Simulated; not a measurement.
# CdK2, r2SCAN: a self-consistent calculation at fixed positions

Program: an electronic-structure code (development build), plane waves with its own PAW datasets. The cell is a known structure type with other elements put in, at an estimated volume. It was generated, and needn't be a real material.

## Input

Lengths are in Å, energies in eV and positions fractional. Keys for the starting density, mixing and convergence are left out.

```yaml
crystal:
  lattice:
    - [0.0, 4.210769, 0.0]
    - [4.210769, 0.0, 0.0]
    - [2.105385, 2.105385, -7.491069]
  atoms:
    - { symbol: Cd, position: [0.0, 0.0, 0.0] }
    - { symbol: K, position: [0.37, 0.37, 0.26] }
    - { symbol: K, position: [0.63, 0.63, 0.74] }
kpoints:
  mp_grid: { grid: [5, 5, 3], shift: [0.0, 0.0, 0.0] }
magnetization:
  spin_polarized: false
scf:
  occupations: { method: fermi_dirac }
  lower_state_search: "off"
hamiltonian:
  pseudopotentials: { kind: paw }
  xc: r2scan
basis:
  ecutwfc: 500
```

## Result

- Free energy: -11353.0051 eV per cell, -3784.3350 eV per atom (its zero depends on the PAW datasets)
- Energy extrapolated to zero smearing: -11352.9732 eV per cell
- Valence electrons: 38
- k-points at the start of the run: 24
- Spin: not polarised

Electrons near each atom are the smooth valence density's integral over a sphere (radii in Å: Cd 1.40, K 1.40). The spheres may overlap, only waves up to 11 Å⁻¹ are summed, and the values aren't ionic charges.

| Atom | Electrons |
|---|---|
| Cd 1 | 18.67 |
| K 2 | 7.83 |
| K 3 | 7.83 |

Long-wave Fourier components of the smooth valence density, as its integral over the cell times exp(-iG·r), in electrons:

| h k l | d, Å | Re | Im |
|---|---|---|---|
| 0 0 1 | 7.491 | 17.7 | 0.00 |
| 0 1 0 | 4.054 | 7.34 | 0.00 |
| 0 1 1 | 4.054 | 7.34 | 0.00 |
| 1 0 0 | 4.054 | 7.34 | 0.00 |
| 1 0 1 | 4.054 | 7.34 | 0.00 |
| 0 0 2 | 3.745 | 3.53 | 0.00 |
| 0 1 2 | 3.219 | 22.3 | 0.00 |
| 0 1 -1 | 3.219 | 22.3 | 0.00 |
| 1 0 2 | 3.219 | 22.3 | 0.00 |
| 1 0 -1 | 3.219 | 22.3 | 0.00 |
| 1 1 1 | 2.978 | 23.4 | 0.00 |
| 1 -1 0 | 2.978 | 23.4 | 0.00 |
| 1 1 2 | 2.767 | 12.0 | 0.00 |
| 1 -1 1 | 2.767 | 12.0 | 0.00 |

This state isn't known to be the ground state.
